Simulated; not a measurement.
# Si2Ru3La, HSE06: a self-consistent calculation at fixed positions

Program: an electronic-structure code (development build), plane waves with its own PAW datasets. The cell is a known structure type with other elements put in, then strained and with its atoms displaced. It was generated, and needn't be a real material.

## Input

Lengths are in Å, energies in eV and positions fractional. Keys for the starting density, mixing and convergence are left out.

```yaml
crystal:
  lattice:
    - [2.942478, 5.217978, 0.006235]
    - [-3.015389, 5.260073, 0.04114]
    - [-0.01872, 0.014669, 3.172041]
  atoms:
    - { symbol: Si, position: [0.342842, 0.332709, 0.024333], spin: 0.0 }
    - { symbol: Si, position: [0.671496, 0.674959, 0.0021], spin: 0.0 }
    - { symbol: Ru, position: [0.489303, 0.496062, 0.537967], spin: 2.0 }
    - { symbol: Ru, position: [0.514537, 0.99197, 0.506726], spin: 2.0 }
    - { symbol: Ru, position: [0.01419, 0.491132, 0.498865], spin: 2.0 }
    - { symbol: La, position: [0.010829, 0.986314, 0.020894], spin: 0.0 }
kpoints:
  mp_grid: { grid: [2, 2, 3], shift: [0, 0, 0] }
magnetization:
  spin_polarized: true
scf:
  occupations: { method: fermi_dirac }
hamiltonian:
  pseudopotentials: { kind: paw }
  xc: hse06
basis:
  ecutwfc: 420
```

## Result

The hybrid ran on the mesh above. Its free energy and density were then corrected to a 4×4×6 mesh, by adding the change that a PBE run showed between the two meshes.

- Free energy: -25172.8630 eV per cell, -4195.4772 eV per atom (its zero depends on the PAW datasets)
- Valence electrons: 67
- k-points at the start of the run: 8
- Spin: collinear, with every site's spin moment under 0.01 μB

Electrons near each atom are the smooth valence density's integral over a sphere (radii in Å: Si 1.40, Ru 1.40, La 1.40). The spheres may overlap, only waves up to 11 Å⁻¹ are summed, and the values aren't ionic charges.

| Atom | Electrons |
|---|---|
| Si 1 | 4.51 |
| Si 2 | 4.23 |
| Ru 3 | 15.50 |
| Ru 4 | 15.54 |
| Ru 5 | 15.52 |
| La 6 | 8.17 |

Long-wave Fourier components of the smooth valence density, as its integral over the cell times exp(-iG·r), in electrons:

| h k l | d, Å | Re | Im |
|---|---|---|---|
| 1 1 0 | 5.239 | -8.67 | 2.59 |
| 0 1 0 | 5.210 | -8.46 | 0.31 |
| 1 0 0 | 5.148 | -8.57 | -1.27 |
| 0 0 1 | 3.172 | -23.4 | 1.99 |
| 1 2 0 | 3.031 | -3.76 | -0.88 |
| 2 1 0 | 2.995 | -3.73 | -2.08 |
| 1 -1 0 | 2.979 | -3.71 | 2.56 |
| 0 1 1 | 2.727 | 11.0 | -1.47 |
| 1 1 1 | 2.724 | 11.5 | 0.09 |
| 1 0 -1 | 2.707 | 10.9 | 3.25 |
| 1 1 -1 | 2.702 | 11.5 | -2.75 |
| 1 0 1 | 2.694 | 10.8 | -2.49 |
| 0 1 -1 | 2.692 | 10.9 | 2.53 |
| 2 2 0 | 2.619 | 27.3 | 0.54 |

This state isn't known to be the ground state.
